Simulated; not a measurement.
# Ga2Pt2Mn2Co4Ta2, PBE: a self-consistent calculation at fixed positions

Program: an electronic-structure code (development build), plane waves with its own PAW datasets. The cell is a stack of two films. It was generated, and needn't be a real material.

## Input

Lengths are in Å, energies in eV and positions fractional. Keys for the starting density, mixing and convergence are left out.

```yaml
crystal:
  lattice:
    - [4.568225, -0.00414, 0.152368]
    - [-0.00471, 5.182449, -0.023454]
    - [0.263977, -0.03572, 7.892827]
  atoms:
    - { symbol: Ga, position: [0.662459, 0.174715, 0.112067] }
    - { symbol: Ga, position: [0.663417, 0.677144, 0.424623] }
    - { symbol: Pt, position: [0.608938, 0.643863, 0.089187] }
    - { symbol: Pt, position: [0.600891, 0.12772, 0.411094] }
    - { symbol: Mn, position: [0.149156, 0.401002, 0.251374] }
    - { symbol: Mn, position: [0.131303, 0.911715, 0.25185] }
    - { symbol: Co, position: [0.585343, 0.673544, 0.829517] }
    - { symbol: Co, position: [0.791919, 0.343035, 0.602427] }
    - { symbol: Co, position: [0.551356, 0.107797, 0.804717] }
    - { symbol: Co, position: [0.332355, 0.391003, 0.620031] }
    - { symbol: Ta, position: [0.049062, 0.897468, 0.718092] }
    - { symbol: Ta, position: [0.068976, 0.398442, 0.929321] }
kpoints:
  mp_grid: { grid: [4, 4, 3], shift: [0.5, 0.0, 0.5] }
magnetization:
  spin_polarized: false
scf:
  occupations: { method: fermi_dirac }
  lower_state_search: "off"
hamiltonian:
  pseudopotentials: { kind: paw }
  xc: pbe
basis:
  ecutwfc: 420
```

## Result

- Free energy: -80772.5471 eV per cell, -6731.0456 eV per atom (its zero depends on the PAW datasets)
- Energy extrapolated to zero smearing: -80772.2072 eV per cell
- Valence electrons: 186
- k-points at the start of the run: 24
- Spin: not polarised

Electrons near each atom are the smooth valence density's integral over a sphere (radii in Å: Ga 1.40, Pt 1.40, Mn 1.40, Co 1.39, Ta 1.40). The spheres may overlap, only waves up to 11 Å⁻¹ are summed, and the values aren't ionic charges.

| Atom | Electrons |
|---|---|
| Ga 1 | 12.49 |
| Ga 2 | 12.32 |
| Pt 3 | 17.35 |
| Pt 4 | 17.39 |
| Mn 5 | 14.41 |
| Mn 6 | 14.20 |
| Co 7 | 17.47 |
| Co 8 | 17.64 |
| Co 9 | 17.02 |
| Co 10 | 17.14 |
| Ta 11 | 10.98 |
| Ta 12 | 11.10 |

Long-wave Fourier components of the smooth valence density, as its integral over the cell times exp(-iG·r), in electrons:

| h k l | d, Å | Re | Im |
|---|---|---|---|
| 0 0 1 | 7.879 | -5.21 | 7.29 |
| 0 1 0 | 5.182 | -13.6 | -18.0 |
| 1 0 0 | 4.561 | -30.5 | 23.5 |
| 0 1 -1 | 4.348 | -6.32 | 21.4 |
| 0 1 1 | 4.312 | 5.47 | 9.74 |
| 1 0 1 | 4.066 | -8.25 | -13.0 |
| 0 0 2 | 3.940 | -20.8 | -4.86 |
| 1 0 -1 | 3.838 | 4.44 | 12.7 |
| 1 -1 0 | 3.426 | 1.19 | 4.44 |
| 1 1 0 | 3.421 | -3.60 | 2.46 |
| 1 -1 1 | 3.208 | 2.79 | 12.4 |
| 1 1 1 | 3.190 | -7.62 | -12.2 |
| 0 1 -2 | 3.150 | 0.60 | -23.2 |
| 0 1 2 | 3.123 | -35.3 | 12.5 |

This state isn't known to be the ground state.
